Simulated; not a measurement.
# BiKS2, PBE0: a self-consistent calculation at fixed positions

Program: an electronic-structure code (development build), plane waves with its own PAW datasets. The cell is strained, with displaced atoms. It was generated, and needn't be a real material.

## Input

Lengths are in Å, energies in eV and positions fractional. Keys for the starting density, mixing and convergence are left out.

```yaml
crystal:
  lattice:
    - [2.06067, 3.566693, 0.003249]
    - [-2.06346, 3.568304, 0.000939]
    - [0.005051, -2.37402, 7.350775]
  atoms:
    - { symbol: Bi, position: [0.988827, 0.030701, 0.972699] }
    - { symbol: K, position: [0.479168, 0.522764, 0.50799] }
    - { symbol: S, position: [0.725923, 0.748147, 0.211976] }
    - { symbol: S, position: [0.260034, 0.267679, 0.795185] }
kpoints:
  mp_grid: { grid: [3, 3, 2], shift: [0, 0, 0] }
magnetization:
  spin_polarized: false
scf:
  occupations: { method: fermi_dirac }
hamiltonian:
  pseudopotentials: { kind: paw }
  xc: pbe0
basis:
  ecutwfc: 420
```

## Result

The hybrid ran on the mesh above. Its free energy and density were then corrected to a 5×5×3 mesh, by adding the change that a PBE run showed between the two meshes.

- Free energy: -15744.5338 eV per cell, -3936.1334 eV per atom (its zero depends on the PAW datasets)
- Valence electrons: 36
- k-points at the start of the run: 10
- Spin: not polarised

Electrons near each atom are the smooth valence density's integral over a sphere (radii in Å: Bi 1.40, K 1.40, S 1.32). The spheres may overlap, only waves up to 11 Å⁻¹ are summed, and the values aren't ionic charges.

| Atom | Electrons |
|---|---|
| Bi 1 | 12.60 |
| K 2 | 7.85 |
| S 3 | 5.23 |
| S 4 | 5.40 |

Long-wave Fourier components of the smooth valence density, as the integral over the cell of the density times exp(-iG·r), in electrons:

| h k l | d, Å | Re | Im |
|---|---|---|---|
| 0 0 1 | 7.352 | 7.79 | 2.46 |
| 0 0 2 | 3.676 | 8.49 | 2.81 |
| 0 1 0 | 3.526 | 2.80 | -0.88 |
| 1 0 0 | 3.524 | 2.62 | -0.17 |
| 1 1 -1 | 3.521 | 2.29 | -2.78 |
| 0 1 -1 | 3.398 | 7.47 | -3.48 |
| 1 1 0 | 3.396 | 7.96 | -1.12 |
| 1 0 -1 | 3.394 | 7.88 | -0.30 |
| 1 0 1 | 2.998 | 17.6 | 2.39 |
| 0 1 1 | 2.997 | 17.8 | -1.47 |
| 1 1 -2 | 2.994 | 17.0 | -2.82 |
| 0 1 -2 | 2.776 | -0.51 | -3.46 |
| 1 1 1 | 2.776 | 0.63 | 0.69 |
| 1 0 -2 | 2.773 | 0.55 | -3.16 |

This state isn't known to be the ground state.
